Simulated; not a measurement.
# YbNi2GeSn, PBE +U: a self-consistent calculation at fixed positions

Program: an electronic-structure code (development build), plane waves with its own PAW datasets. The cell is a crystal's, with a point defect. It was generated, and needn't be a real material.

## Input

Lengths are in Å, energies in eV and positions fractional. Keys for the starting density, mixing and convergence are left out.

```yaml
crystal:
  lattice:
    - [0.054191, 4.188844, -0.139944]
    - [3.930605, 0.054191, -0.063126]
    - [2.06918, 2.291733, -4.823576]
  atoms:
    - { symbol: Yb, position: [0.002634, 0.992628, 0.002504], spin: 1, spin_axis: [-0.65628, -0.7147, -0.24188] }
    - { symbol: Ni, position: [0.744656, 0.244043, 0.503128], spin: 2, spin_axis: [-0.08458, -0.53383, 0.84135] }
    - { symbol: Ni, position: [0.258888, 0.747766, 0.496183], spin: 2, spin_axis: [-0.31401, -0.63387, 0.70683] }
    - { symbol: Ge, position: [0.385915, 0.388379, 0.240769] }
    - { symbol: Sn, position: [0.626231, 0.625354, 0.749567] }
kpoints:
  mp_grid: { grid: [5, 5, 4], shift: [0.5, 0.5, 0.0] }
magnetization:
  noncollinear: true
  spin_orbit: false
scf:
  occupations: { method: gaussian, width: 0.1951 }
hamiltonian:
  pseudopotentials: { kind: paw }
  xc: pbe
  hubbard:
    projectors: all-electron-ortho-atomic
    sites:
      - { species: Ni, l: d, u_eff: 3.98 }
      - { species: Yb, l: f, u_eff: 6.25 }
basis:
  ecutwfc: 420
```

## Result

- Free energy: -35790.0885 eV per cell, -7158.0177 eV per atom (its zero depends on the PAW datasets)
- Energy extrapolated to zero smearing: -35790.0548 eV per cell
- Valence electrons: 88
- k-points at the start of the run: 100
- Spin: spinor wavefunctions, with every site's spin moment under 0.01 μB

Electrons near each atom are the smooth valence density's integral over a sphere (radii in Å: Yb 1.40, Ni 1.38, Ge 1.40, Sn 1.40). The spheres may overlap, only waves up to 11 Å⁻¹ are summed, and the values aren't ionic charges.

| Atom | Electrons |
|---|---|
| Yb 1 | 22.26 |
| Ni 2 | 18.16 |
| Ni 3 | 18.09 |
| Ge 4 | 13.48 |
| Sn 5 | 12.96 |

Eigenvalues of the Hubbard occupation matrices (spin and orbital together):

- Yb 1 4f: 0.99 0.99 0.99 0.99 0.99 0.99 0.99 0.99 0.99 0.99 0.99 0.99 1.00 1.00
- Ni 2 3d: 0.90 0.90 0.90 0.90 0.90 0.90 0.91 0.91 0.93 0.93
- Ni 3 3d: 0.89 0.89 0.90 0.90 0.90 0.91 0.91 0.91 0.93 0.93

Long-wave Fourier components of the smooth valence density, as its integral over the cell times exp(-iG·r), in electrons:

| h k l | d, Å | Re | Im |
|---|---|---|---|
| 0 0 1 | 4.712 | -11.2 | -1.22 |
| 1 0 1 | 3.922 | 4.78 | 0.29 |
| 1 0 0 | 3.727 | 2.22 | -0.54 |
| 0 1 1 | 3.666 | 4.53 | 1.63 |
| 0 1 0 | 3.587 | 3.77 | 0.64 |
| 1 1 1 | 2.899 | 6.60 | -1.19 |
| 1 -1 0 | 2.827 | 6.38 | 0.09 |
| 1 0 2 | 2.599 | 26.0 | 0.80 |
| 1 1 2 | 2.551 | 39.7 | -1.31 |
| 0 1 2 | 2.491 | 24.5 | 1.67 |
| 1 -1 1 | 2.451 | 39.5 | -3.79 |
| 1 0 -1 | 2.432 | 25.8 | -2.10 |
| 0 1 -1 | 2.417 | 23.1 | -1.25 |
| 1 -1 -1 | 2.399 | 38.5 | 0.24 |

This state isn't known to be the ground state.
